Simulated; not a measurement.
# SSr, HSE06: a self-consistent calculation at fixed positions

Program: an electronic-structure code (development build), plane waves with its own PAW datasets. The cell is strained, with displaced atoms. It was generated, and needn't be a real material.

## Input

Lengths are in Å, energies in eV and positions fractional. Keys for the starting density, mixing and convergence are left out.

```yaml
crystal:
  lattice:
    - [0.001228, 2.942843, 2.944613]
    - [2.942134, -0.000324, 2.946165]
    - [2.937969, 2.94023, 0.003841]
  atoms:
    - { symbol: S, position: [0.00937, 0.919437, 0.017496] }
    - { symbol: Sr, position: [0.566754, 0.524085, 0.462218] }
kpoints:
  mp_grid: { grid: [3, 3, 3], shift: [0, 0, 0] }
magnetization:
  spin_polarized: false
scf:
  occupations: { method: fermi_dirac }
hamiltonian:
  pseudopotentials: { kind: paw }
  xc: hse06
basis:
  ecutwfc: 420
```

## Result

The hybrid ran on the mesh above. Its free energy and density were then corrected to a 5×5×5 mesh, by adding the change that a PBE run showed between the two meshes.

- Free energy: -4453.2688 eV per cell, -2226.6344 eV per atom (its zero depends on the PAW datasets)
- Valence electrons: 16
- k-points at the start of the run: 14
- Spin: not polarised

Electrons near each atom are the smooth valence density's integral over a sphere (radii in Å: S 1.32, Sr 1.40). The spheres may overlap, only waves up to 11 Å⁻¹ are summed, and the values aren't ionic charges.

| Atom | Electrons |
|---|---|
| S 1 | 5.50 |
| Sr 2 | 8.17 |

Long-wave Fourier components of the smooth valence density, as the integral over the cell of the density times exp(-iG·r), in electrons:

| h k l | d, Å | Re | Im |
|---|---|---|---|
| 0 1 0 | 3.399 | -2.38 | 2.43 |
| 1 1 1 | 3.398 | -1.91 | 2.86 |
| 1 0 0 | 3.397 | -1.55 | 1.98 |
| 0 0 1 | 3.393 | -1.88 | -1.62 |
| 1 1 0 | 2.943 | 6.20 | -1.24 |
| 1 0 1 | 2.942 | 7.11 | -1.27 |
| 0 1 1 | 2.939 | 6.99 | 1.43 |
| 1 2 1 | 2.082 | 2.85 | -0.47 |
| 2 1 1 | 2.082 | 2.74 | -1.45 |
| 1 -1 0 | 2.080 | 3.24 | -1.18 |
| 0 1 -1 | 2.080 | 3.08 | -0.40 |
| 1 1 2 | 2.078 | 3.43 | -0.03 |
| 1 0 -1 | 2.078 | 2.91 | -1.47 |
| 2 2 1 | 1.776 | -0.86 | 1.54 |

This state isn't known to be the ground state.
